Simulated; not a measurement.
# VF3Na, HSE06: a self-consistent calculation at fixed positions

Program: an electronic-structure code (development build), plane waves with its own PAW datasets. The cell is a known structure type with other elements put in, then strained and with its atoms displaced. It was generated, and needn't be a real material.

## Input

Lengths are in Å, energies in eV and positions fractional. Keys for the starting density, mixing and convergence are left out.

```yaml
crystal:
  lattice:
    - [3.776363, 0.018195, -0.008749]
    - [0.018195, 3.727731, 0.025161]
    - [-0.008749, 0.025161, 3.756608]
  atoms:
    - { symbol: V, position: [0.544305, 0.50905, 0.484072], spin: 2.0 }
    - { symbol: F, position: [0.504012, 0.530338, 0.974974] }
    - { symbol: F, position: [0.985247, 0.535713, 0.516446] }
    - { symbol: F, position: [0.483278, 0.020746, 0.514573] }
    - { symbol: Na, position: [0.00482, 0.006558, 0.981599] }
kpoints:
  mp_grid: { grid: [5, 5, 5], shift: [0, 0, 0] }
magnetization:
  spin_polarized: true
scf:
  occupations: { method: fermi_dirac }
hamiltonian:
  pseudopotentials: { kind: paw }
  xc: hse06
basis:
  ecutwfc: 420
```

## Result

- Free energy: -6825.9384 eV per cell, -1365.1877 eV per atom (its zero depends on the PAW datasets)
- Energy extrapolated to zero smearing: -6825.9380 eV per cell
- Valence electrons: 43
- k-points at the start of the run: 63
- Spin: collinear
- Total spin moment of the cell: about 3.0 μB

Electrons near each atom are the smooth valence density's integral over a sphere (radii in Å: V 1.40, F 0.96, Na 1.40). The spheres may overlap, only waves up to 11 Å⁻¹ are summed, and the values aren't ionic charges. The spin moments are the program's own, from other spheres that don't overlap.

| Atom | Electrons | Spin moment, μB |
|---|---|---|
| V 1 | 14.32 | 1.81 |
| F 2 | 6.88 | 0.04 |
| F 3 | 6.94 | 0.06 |
| F 4 | 6.88 | 0.04 |
| Na 5 | 8.21 | 0.00 |

Long-wave Fourier components of the smooth valence density, as its integral over the cell times exp(-iG·r), in electrons:

| h k l | d, Å | Re | Im |
|---|---|---|---|
| 1 0 0 | 3.776 | -8.20 | 2.51 |
| 0 0 1 | 3.756 | -8.55 | 2.01 |
| 0 1 0 | 3.727 | -8.28 | 1.97 |
| 1 0 -1 | 2.670 | 8.40 | -2.89 |
| 1 1 0 | 2.666 | 8.43 | -3.32 |
| 0 1 1 | 2.664 | 8.77 | 0.48 |
| 1 0 1 | 2.657 | 8.83 | -1.39 |
| 1 -1 0 | 2.640 | 9.00 | -3.62 |
| 0 1 -1 | 2.628 | 8.96 | -0.86 |
| 1 1 1 | 2.180 | 12.4 | -0.02 |
| 1 -1 -1 | 2.173 | 12.0 | 4.72 |
| 1 1 -1 | 2.167 | 12.5 | 0.27 |
| 1 -1 1 | 2.147 | 11.9 | 4.42 |
| 2 0 0 | 1.888 | 20.9 | -1.89 |

This state isn't known to be the ground state. A hybrid can settle in a wrong state on a partly filled d or f shell, so these values are doubtful.
